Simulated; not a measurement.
# Cu3NSe8, PBE +U: a self-consistent calculation at fixed positions

Program: an electronic-structure code (development build), plane waves with its own PAW datasets. The cell is a crystal's, with a point defect. It was generated, and needn't be a real material.

## Input

Lengths are in Å, energies in eV and positions fractional. Keys for the starting density, mixing and convergence are left out.

```yaml
crystal:
  lattice:
    - [6.498192, -0.057398, -0.12021]
    - [-0.057398, 6.152731, 0.000205]
    - [-0.12021, 0.000205, 6.482249]
  atoms:
    - { symbol: Cu, position: [0.022739, 0.998958, 0.001324], spin: 1.0 }
    - { symbol: Cu, position: [0.509036, 0.006713, 0.49382], spin: -1.0 }
    - { symbol: "N", position: [0.492967, 0.523843, 0.999798] }
    - { symbol: Cu, position: [0.01231, 0.51472, 0.491802], spin: -1.0 }
    - { symbol: Se, position: [0.391543, 0.388784, 0.402785] }
    - { symbol: Se, position: [0.1075, 0.595776, 0.910716] }
    - { symbol: Se, position: [0.890251, 0.095478, 0.616405] }
    - { symbol: Se, position: [0.621272, 0.920004, 0.112759] }
    - { symbol: Se, position: [0.6231, 0.592301, 0.60523] }
    - { symbol: Se, position: [0.911082, 0.388501, 0.079519] }
    - { symbol: Se, position: [0.119359, 0.879121, 0.389117] }
    - { symbol: Se, position: [0.41437, 0.105631, 0.931631] }
kpoints:
  mp_grid: { grid: [3, 3, 3], shift: [0.0, 0.0, 0.5] }
magnetization:
  spin_polarized: true
scf:
  occupations: { method: methfessel_paxton, width: 0.1229 }
hamiltonian:
  pseudopotentials: { kind: paw }
  xc: pbe
  hubbard:
    sites: [{ species: Cu, l: d, u_eff: 6.74 }]
    projectors: all-electron-ortho-atomic
basis:
  ecutwfc: 420
```

## Result

- Free energy: -64004.5914 eV per cell, -5333.7160 eV per atom (its zero depends on the PAW datasets)
- Energy extrapolated to zero smearing: -64004.5904 eV per cell
- Valence electrons: 190
- k-points at the start of the run: 14
- Spin: collinear
- Total spin moment of the cell: about -0.2 μB

Electrons near each atom are the smooth valence density's integral over a sphere (radii in Å: Cu 1.40, N 1.02, Se 1.40). The spheres may overlap, only waves up to 11 Å⁻¹ are summed, and the values aren't ionic charges. The spin moments are the program's own, from other spheres that don't overlap.

| Atom | Electrons | Spin moment, μB |
|---|---|---|
| Cu 1 | 18.39 | 0.02 |
| Cu 2 | 18.34 | 0.02 |
| N 3 | 4.19 | -0.92 |
| Cu 4 | 18.32 | 0.03 |
| Se 5 | 14.90 | 0.06 |
| Se 6 | 15.08 | 0.05 |
| Se 7 | 14.79 | 0.04 |
| Se 8 | 15.11 | 0.03 |
| Se 9 | 14.85 | 0.07 |
| Se 10 | 15.11 | 0.05 |
| Se 11 | 14.87 | 0.03 |
| Se 12 | 15.09 | 0.03 |

Long-wave Fourier components of the smooth valence density, as its integral over the cell times exp(-iG·r), in electrons:

| h k l | d, Å | Re | Im |
|---|---|---|---|
| 1 0 0 | 6.494 | 13.8 | -1.56 |
| 0 0 1 | 6.479 | -9.30 | -3.42 |
| 0 1 0 | 6.152 | 13.6 | -0.98 |
| 1 0 -1 | 4.674 | 19.8 | -4.06 |
| 1 -1 0 | 4.507 | -17.1 | -1.85 |
| 1 0 1 | 4.504 | 8.87 | -0.16 |
| 0 1 -1 | 4.462 | 13.1 | -0.09 |
| 0 1 1 | 4.460 | 15.2 | -7.87 |
| 1 1 0 | 4.426 | -14.3 | 8.16 |
| 1 -1 -1 | 3.745 | 2.72 | -1.56 |
| 1 1 -1 | 3.699 | -0.94 | -9.09 |
| 1 -1 1 | 3.657 | -0.65 | 5.03 |
| 1 1 1 | 3.612 | 5.81 | -0.30 |
| 2 0 0 | 3.247 | 66.9 | -10.7 |

This state isn't known to be the ground state.
